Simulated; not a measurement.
# Ta4Au2Se10, PBE: a self-consistent calculation at fixed positions

Program: an electronic-structure code (development build), plane waves with its own PAW datasets. The cell is a known structure type with other elements put in, at an estimated volume. It was generated, and needn't be a real material.

## Input

Lengths are in Å, energies in eV and positions fractional. Keys for the starting density, mixing and convergence are left out.

```yaml
crystal:
  lattice:
    - [3.521145, 0.0, 0.0]
    - [0.0, 6.00449, 0.0]
    - [0.0, 0.0, 15.891767]
  atoms:
    - { symbol: Ta, position: [0.25, 0.4822, 0.11304] }
    - { symbol: Ta, position: [0.75, 0.5178, 0.61304] }
    - { symbol: Ta, position: [0.75, 0.5178, 0.88696] }
    - { symbol: Ta, position: [0.25, 0.4822, 0.38696] }
    - { symbol: Au, position: [0.75, 0.471, 0.25] }
    - { symbol: Au, position: [0.25, 0.529, 0.75] }
    - { symbol: Se, position: [0.25, 0.255, 0.5365] }
    - { symbol: Se, position: [0.75, 0.745, 0.0365] }
    - { symbol: Se, position: [0.75, 0.745, 0.4635] }
    - { symbol: Se, position: [0.25, 0.255, 0.9635] }
    - { symbol: Se, position: [0.75, 0.177, 0.14863] }
    - { symbol: Se, position: [0.25, 0.823, 0.64863] }
    - { symbol: Se, position: [0.25, 0.823, 0.85137] }
    - { symbol: Se, position: [0.75, 0.177, 0.35137] }
    - { symbol: Se, position: [0.75, 0.262, 0.75] }
    - { symbol: Se, position: [0.25, 0.738, 0.25] }
kpoints:
  mp_grid: { grid: [5, 3, 2], shift: [0.0, 0.5, 0.5] }
magnetization:
  spin_polarized: false
scf:
  occupations: { method: fermi_dirac }
  lower_state_search: "off"
hamiltonian:
  pseudopotentials: { kind: paw }
  xc: pbe
basis:
  ecutwfc: 420
```

## Result

- Free energy: -120724.1077 eV per cell, -7545.2567 eV per atom (its zero depends on the PAW datasets)
- Energy extrapolated to zero smearing: -120724.0245 eV per cell
- Valence electrons: 250
- k-points at the start of the run: 6
- Spin: not polarised

Electrons near each atom are the smooth valence density's integral over a sphere (radii in Å: Ta 1.40, Au 1.40, Se 1.40). The spheres may overlap, only waves up to 11 Å⁻¹ are summed, and the values aren't ionic charges.

| Atom | Electrons |
|---|---|
| Ta 1 | 11.17 |
| Ta 2 | 11.17 |
| Ta 3 | 11.17 |
| Ta 4 | 11.17 |
| Au 5 | 18.52 |
| Au 6 | 18.52 |
| Se 7 | 15.10 |
| Se 8 | 15.10 |
| Se 9 | 15.10 |
| Se 10 | 15.10 |
| Se 11 | 15.19 |
| Se 12 | 15.19 |
| Se 13 | 15.19 |
| Se 14 | 15.19 |
| Se 15 | 15.36 |
| Se 16 | 15.36 |

Long-wave Fourier components of the smooth valence density, as its integral over the cell times exp(-iG·r), in electrons:

| h k l | d, Å | Re | Im |
|---|---|---|---|
| 0 0 2 | 7.946 | -21.8 | 0.00 |
| 0 1 0 | 6.005 | -53.5 | 0.00 |
| 0 1 1 | 5.617 | -8.71 | 0.00 |
| 0 1 -1 | 5.617 | 8.71 | 0.00 |
| 0 1 2 | 4.790 | 18.1 | 0.00 |
| 0 1 -2 | 4.790 | 18.1 | 0.00 |
| 0 0 4 | 3.973 | 9.85 | 0.00 |
| 0 1 3 | 3.972 | -6.15 | 0.00 |
| 0 1 -3 | 3.972 | 6.15 | 0.00 |
| 1 0 1 | 3.438 | 31.3 | 0.00 |
| 1 0 -1 | 3.438 | -31.3 | 0.00 |
| 0 1 4 | 3.313 | -16.8 | 0.00 |
| 0 1 -4 | 3.313 | -16.8 | 0.00 |
| 1 1 0 | 3.037 | 18.5 | 0.00 |

This state isn't known to be the ground state.
